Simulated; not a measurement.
# TbSb2ClO4, LDA: a self-consistent calculation at fixed positions

Program: an electronic-structure code (development build), plane waves with its own PAW datasets. The cell is a known structure type with other elements put in, then strained and with its atoms displaced. It was generated, and needn't be a real material.

## Input

Lengths are in Å, energies in eV and positions fractional. Keys for the starting density, mixing and convergence are left out.

```yaml
crystal:
  lattice:
    - [3.778045, -0.031123, -0.011926]
    - [-0.031123, 3.806508, 0.025981]
    - [-0.027518, 0.059948, 8.840359]
  atoms:
    - { symbol: Tb, position: [0.001824, 0.995878, 0.985217] }
    - { symbol: Sb, position: [0.509771, 0.473179, 0.727028] }
    - { symbol: Sb, position: [0.536316, 0.492894, 0.274354] }
    - { symbol: Cl, position: [0.005489, 0.97788, 0.512949] }
    - { symbol: O, position: [0.490954, 0.974459, 0.856266] }
    - { symbol: O, position: [0.015089, 0.486921, 0.835004] }
    - { symbol: O, position: [0.462312, 0.996316, 0.160398] }
    - { symbol: O, position: [0.045936, 0.472745, 0.137847] }
kpoints:
  mp_grid: { grid: [5, 5, 2], shift: [0.5, 0.0, 0.0] }
magnetization:
  spin_polarized: false
scf:
  occupations: { method: gaussian, width: 0.1069 }
  lower_state_search: "off"
hamiltonian:
  pseudopotentials: { kind: paw }
  xc: lda
basis:
  ecutwfc: 420
```

## Result

- Free energy: -25670.2674 eV per cell, -3208.7834 eV per atom (its zero depends on the PAW datasets)
- Energy extrapolated to zero smearing: -25670.1315 eV per cell
- Valence electrons: 80
- k-points at the start of the run: 26
- Spin: not polarised

Electrons near each atom are the smooth valence density's integral over a sphere (radii in Å: Tb 1.40, Sb 1.40, Cl 1.28, O 0.95). The spheres may overlap, only waves up to 11 Å⁻¹ are summed, and the values aren't ionic charges.

| Atom | Electrons |
|---|---|
| Tb 1 | 17.13 |
| Sb 2 | 13.04 |
| Sb 3 | 12.95 |
| Cl 4 | 6.13 |
| O 5 | 5.71 |
| O 6 | 5.72 |
| O 7 | 5.64 |
| O 8 | 5.63 |

Long-wave Fourier components of the smooth valence density, as its integral over the cell times exp(-iG·r), in electrons:

| h k l | d, Å | Re | Im |
|---|---|---|---|
| 0 0 1 | 8.840 | 20.4 | 2.38 |
| 0 0 2 | 4.420 | -8.79 | 1.79 |
| 0 1 0 | 3.806 | -2.23 | -1.55 |
| 1 0 0 | 3.778 | -2.16 | -0.74 |
| 0 1 1 | 3.513 | 12.1 | 0.65 |
| 1 0 -1 | 3.481 | 11.4 | -4.48 |
| 0 1 -1 | 3.479 | 11.4 | -0.90 |
| 1 0 1 | 3.466 | 11.8 | -0.25 |
| 0 0 3 | 2.946 | -1.40 | 3.08 |
| 0 1 2 | 2.904 | 29.2 | 4.65 |
| 1 0 -2 | 2.880 | 32.4 | -2.41 |
| 0 1 -2 | 2.865 | 31.4 | 0.47 |
| 1 0 2 | 2.863 | 28.2 | -0.92 |
| 1 -1 0 | 2.703 | 13.1 | -2.79 |

This state isn't known to be the ground state.
